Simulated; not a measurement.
# KAg2SiS4, r2SCAN: a self-consistent calculation at fixed positions

Program: an electronic-structure code (development build), plane waves with its own PAW datasets. The cell is a crystal's, with a point defect. It was generated, and needn't be a real material.

## Input

Lengths are in Å, energies in eV and positions fractional. Keys for the starting density, mixing and convergence are left out.

```yaml
crystal:
  lattice:
    - [-3.357143, 3.459921, 4.220225]
    - [3.468137, -3.347071, 4.218714]
    - [3.217361, 3.207288, -4.128403]
  atoms:
    - { symbol: K, position: [0.488449, 0.492754, 0.001097] }
    - { symbol: Ag, position: [0.752751, 0.237594, 0.498804] }
    - { symbol: Ag, position: [0.226107, 0.730967, 0.458311] }
    - { symbol: Si, position: [0.99168, 0.001596, 0.991667] }
    - { symbol: S, position: [0.313388, 0.302148, 0.362576] }
    - { symbol: S, position: [0.66367, 0.025792, 0.992091] }
    - { symbol: S, position: [0.967425, 0.977947, 0.648735] }
    - { symbol: S, position: [0.017386, 0.671868, 0.995623] }
kpoints:
  mp_grid: { grid: [4, 4, 4], shift: [0.5, 0.0, 0.0] }
magnetization:
  spin_polarized: false
scf:
  occupations: { method: fermi_dirac, width: 0.025 }
  lower_state_search: "off"
hamiltonian:
  pseudopotentials: { kind: paw }
  xc: r2scan
basis:
  ecutwfc: 500
```

## Result

- Free energy: -21017.7060 eV per cell, -2627.2132 eV per atom (its zero depends on the PAW datasets)
- Energy extrapolated to zero smearing: -21017.7000 eV per cell
- Valence electrons: 75
- k-points at the start of the run: 32
- Spin: not polarised

Electrons near each atom are the smooth valence density's integral over a sphere (radii in Å: K 1.40, Ag 1.40, Si 1.40, S 1.32). The spheres may overlap, only waves up to 11 Å⁻¹ are summed, and the values aren't ionic charges.

| Atom | Electrons |
|---|---|
| K 1 | 7.82 |
| Ag 2 | 17.96 |
| Ag 3 | 17.96 |
| Si 4 | 4.41 |
| S 5 | 5.45 |
| S 6 | 5.41 |
| S 7 | 5.55 |
| S 8 | 5.47 |

Long-wave Fourier components of the smooth valence density, as its integral over the cell times exp(-iG·r), in electrons:

| h k l | d, Å | Re | Im |
|---|---|---|---|
| 0 1 0 | 5.308 | 0.25 | -0.85 |
| 1 0 0 | 5.300 | 3.11 | -0.09 |
| 1 0 -1 | 5.167 | 1.69 | 0.00 |
| 0 1 -1 | 5.158 | -3.53 | 0.41 |
| 1 -1 0 | 4.820 | -19.2 | 1.07 |
| 0 0 1 | 4.620 | -18.7 | -3.61 |
| 1 1 -1 | 4.217 | -25.9 | -0.44 |
| 1 -1 -1 | 3.340 | 26.2 | -4.50 |
| 1 -1 1 | 3.330 | 25.2 | 2.80 |
| 1 1 0 | 3.176 | 30.5 | 13.3 |
| 2 0 -1 | 3.174 | 32.9 | -8.16 |
| 0 2 -1 | 3.173 | 32.6 | -7.00 |
| 1 1 -2 | 3.057 | 30.1 | 7.03 |
| 1 -2 0 | 2.869 | -6.11 | 6.22 |

This state isn't known to be the ground state.
